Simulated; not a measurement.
# K4ZnAs2, r2SCAN: a self-consistent calculation at fixed positions

Program: an electronic-structure code (development build), plane waves with its own PAW datasets. The cell is disordered. It was generated, and needn't be a real material.

## Input

Lengths are in Å, energies in eV and positions fractional. Keys for the starting density, mixing and convergence are left out.

```yaml
crystal:
  lattice:
    - [6.975248, 0.177285, -0.501005]
    - [-0.687177, 6.246233, -0.839101]
    - [1.204806, 1.257243, 6.396258]
  atoms:
    - { symbol: K, position: [0.520328, 0.577072, 0.83938] }
    - { symbol: K, position: [0.322183, 0.046874, 0.13942] }
    - { symbol: K, position: [0.925475, 0.16117, 0.794364] }
    - { symbol: K, position: [0.780314, 0.423695, 0.303288] }
    - { symbol: Zn, position: [0.660545, 0.908181, 0.430603] }
    - { symbol: As, position: [0.076267, 0.676796, 0.738894] }
    - { symbol: As, position: [0.288824, 0.459733, 0.438298] }
kpoints:
  mp_grid: { grid: [3, 3, 3], shift: [0.5, 0.0, 0.0] }
magnetization:
  spin_polarized: false
scf:
  occupations: { method: cold, width: 0.0268 }
  lower_state_search: "off"
hamiltonian:
  pseudopotentials: { kind: paw }
  xc: r2scan
basis:
  ecutwfc: 500
```

## Result

- Free energy: -19224.8148 eV per cell, -2746.4021 eV per atom (its zero depends on the PAW datasets)
- Energy extrapolated to zero smearing: -19224.8150 eV per cell
- Valence electrons: 78
- k-points at the start of the run: 14
- Spin: not polarised

Electrons near each atom are the smooth valence density's integral over a sphere (radii in Å: K 1.40, Zn 1.40, As 1.40). The spheres may overlap, only waves up to 11 Å⁻¹ are summed, and the values aren't ionic charges.

| Atom | Electrons |
|---|---|
| K 1 | 7.83 |
| K 2 | 7.79 |
| K 3 | 7.82 |
| K 4 | 7.81 |
| Zn 5 | 10.89 |
| As 6 | 13.76 |
| As 7 | 13.77 |

Long-wave Fourier components of the smooth valence density, as its integral over the cell times exp(-iG·r), in electrons:

| h k l | d, Å | Re | Im |
|---|---|---|---|
| 1 0 0 | 6.926 | 0.47 | -5.55 |
| 0 0 1 | 6.576 | -15.4 | 4.67 |
| 0 1 0 | 6.315 | -12.4 | 6.39 |
| 1 0 1 | 5.084 | 5.67 | 15.5 |
| 1 -1 0 | 4.861 | -2.35 | 11.1 |
| 0 1 1 | 4.669 | -4.04 | -8.29 |
| 1 0 -1 | 4.506 | 0.14 | -16.5 |
| 1 1 0 | 4.493 | -0.64 | 10.8 |
| 0 1 -1 | 4.448 | 19.0 | 2.53 |
| 1 -1 1 | 4.000 | -2.87 | -19.0 |
| 1 1 1 | 3.921 | 0.37 | -4.25 |
| 1 -1 -1 | 3.824 | 0.58 | -15.0 |
| 1 1 -1 | 3.530 | 16.3 | -31.8 |
| 2 0 0 | 3.463 | -7.24 | -2.24 |

This state isn't known to be the ground state.
